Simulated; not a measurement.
# Ge4ErAl2Si2, PBE: a self-consistent calculation at fixed positions

Program: an electronic-structure code (development build), plane waves with its own PAW datasets. The cell is a stack of two films. It was generated, and needn't be a real material.

## Input

Lengths are in Å, energies in eV and positions fractional. Keys for the starting density, mixing and convergence are left out.

```yaml
crystal:
  lattice:
    - [4.19121, 0.03493, -0.038962]
    - [2.125855, 3.616545, -0.006946]
    - [-0.102806, 0.038192, 11.011053]
  atoms:
    - { symbol: Ge, position: [0.28473, 0.889816, 0.076712] }
    - { symbol: Ge, position: [0.273476, 0.398156, 0.074817] }
    - { symbol: Ge, position: [0.773455, 0.876659, 0.079307] }
    - { symbol: Ge, position: [0.441222, 0.041188, 0.216455] }
    - { symbol: Er, position: [0.907076, 0.859699, 0.87372] }
    - { symbol: Al, position: [0.240227, 0.200173, 0.649944] }
    - { symbol: Al, position: [0.600483, 0.516447, 0.47408] }
    - { symbol: Si, position: [0.256214, 0.174325, 0.410584] }
    - { symbol: Si, position: [0.602016, 0.489706, 0.718518] }
kpoints:
  mp_grid: { grid: [5, 5, 2], shift: [0.0, 0.0, 0.0] }
magnetization:
  spin_polarized: false
scf:
  occupations: { method: fermi_dirac }
  lower_state_search: "off"
hamiltonian:
  pseudopotentials: { kind: paw }
  xc: pbe
basis:
  ecutwfc: 420
```

## Result

- Free energy: -31594.7447 eV per cell, -3510.5272 eV per atom (its zero depends on the PAW datasets)
- Energy extrapolated to zero smearing: -31594.4702 eV per cell
- Valence electrons: 92
- k-points at the start of the run: 26
- Spin: not polarised

Electrons near each atom are the smooth valence density's integral over a sphere (radii in Å: Ge 1.40, Er 1.40, Al 1.40, Si 1.40). The spheres may overlap, only waves up to 11 Å⁻¹ are summed, and the values aren't ionic charges.

| Atom | Electrons |
|---|---|
| Ge 1 | 15.19 |
| Ge 2 | 15.00 |
| Ge 3 | 15.38 |
| Ge 4 | 14.81 |
| Er 5 | 20.28 |
| Al 6 | 2.10 |
| Al 7 | 2.13 |
| Si 8 | 3.52 |
| Si 9 | 3.45 |

Long-wave Fourier components of the smooth valence density, as its integral over the cell times exp(-iG·r), in electrons:

| h k l | d, Å | Re | Im |
|---|---|---|---|
| 0 0 1 | 11.009 | 45.6 | -13.6 |
| 0 0 2 | 5.505 | 9.28 | -16.1 |
| 0 0 3 | 3.670 | -13.0 | -15.5 |
| 1 1 0 | 3.648 | -15.7 | 21.0 |
| 0 1 0 | 3.599 | 26.4 | 15.3 |
| 1 0 0 | 3.595 | -0.81 | -6.34 |
| 1 1 -1 | 3.476 | 1.95 | 4.07 |
| 1 1 1 | 3.450 | -13.6 | 35.3 |
| 1 0 -1 | 3.437 | 21.5 | -21.6 |
| 0 1 1 | 3.428 | 8.24 | 8.52 |
| 0 1 -1 | 3.413 | 23.2 | 24.0 |
| 1 0 1 | 3.398 | -9.24 | 16.0 |
| 1 1 -2 | 3.059 | 13.2 | -4.43 |
| 1 0 -2 | 3.037 | 23.7 | -21.4 |

This state isn't known to be the ground state.
